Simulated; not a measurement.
# O4V2Pt2, r2SCAN +U: a self-consistent calculation at fixed positions

Program: an electronic-structure code (development build), plane waves with its own PAW datasets. The cell is a known structure type with other elements put in, at an estimated volume. It was generated, and needn't be a real material.

## Input

Lengths are in Å, energies in eV and positions fractional. Keys for the starting density, mixing and convergence are left out.

```yaml
crystal:
  lattice:
    - [5.76780597, 0.0, 0.0]
    - [0.0, 2.75936672, 0.0]
    - [-1.85707068, 0.0, 5.67969092]
  atoms:
    - { symbol: O, position: [0.2969, 0.504, 0.3561] }
    - { symbol: O, position: [0.7031, 0.004, 0.1439] }
    - { symbol: O, position: [0.7031, 0.496, 0.6439] }
    - { symbol: O, position: [0.2969, 0.996, 0.8561] }
    - { symbol: V, position: [0.5, 0.0, 0.5] }
    - { symbol: V, position: [0.5, 0.5, 0.0] }
    - { symbol: Pt, position: [0.0, 0.0, 0.0] }
    - { symbol: Pt, position: [0.0, 0.5, 0.5] }
  symmetry: { detect: false, time_reversal: true }
kpoints:
  mp_grid: { grid: [4, 6, 3], shift: [0.0, 0.0, 0.5] }
magnetization:
  spin_polarized: true
scf:
  occupations: { method: gaussian, width: 0.0282 }
  lower_state_search: "off"
hamiltonian:
  pseudopotentials: { kind: paw }
  xc: r2scan
  hubbard:
    projectors: all-electron-ortho-atomic
    sites: [{ species: V, l: d, u_eff: 1.97 }]
basis:
  ecutwfc: 500
```

## Result

- Free energy: -33176.1591 eV per cell, -4147.0199 eV per atom (its zero depends on the PAW datasets)
- Energy extrapolated to zero smearing: -33176.1585 eV per cell
- Valence electrons: 86
- k-points at the start of the run: 38
- Spin: collinear
- Total spin moment of the cell: about 0.0 μB

Electrons near each atom are the smooth valence density's integral over a sphere (radii in Å: O 0.95, V 1.40, Pt 1.40). The spheres may overlap, only waves up to 11 Å⁻¹ are summed, and the values aren't ionic charges. The spin moments are the program's own, from other spheres that don't overlap.

| Atom | Electrons | Spin moment, μB |
|---|---|---|
| O 1 | 5.84 | 0.00 |
| O 2 | 5.84 | 0.00 |
| O 3 | 5.84 | 0.00 |
| O 4 | 5.84 | 0.00 |
| V 5 | 13.54 | -1.35 |
| V 6 | 13.54 | 1.35 |
| Pt 7 | 16.90 | -0.23 |
| Pt 8 | 16.90 | 0.23 |

Long-wave Fourier components of the smooth valence density, as its integral over the cell times exp(-iG·r), in electrons:

| h k l | d, Å | Re | Im |
|---|---|---|---|
| 1 0 0 | 5.482 | 2.25 | 0.00 |
| 1 0 -2 | 2.919 | -10.1 | 0.00 |
| 0 0 2 | 2.840 | 32.5 | 0.00 |
| 2 0 0 | 2.741 | 21.7 | 0.00 |
| 0 1 1 | 2.482 | 13.0 | 0.00 |
| 0 1 -1 | 2.482 | 13.0 | 0.00 |
| 1 1 0 | 2.465 | 0.36 | 0.00 |
| 1 -1 0 | 2.465 | -0.36 | 0.00 |
| 1 1 -1 | 2.386 | 16.6 | 0.00 |
| 1 -1 -1 | 2.386 | 16.6 | 0.00 |
| 2 0 -2 | 2.375 | 42.2 | 0.00 |
| 1 0 2 | 2.252 | 16.4 | 0.00 |
| 1 1 1 | 2.154 | 34.3 | 0.00 |
| 1 -1 1 | 2.154 | 34.3 | 0.00 |

This state isn't known to be the ground state.
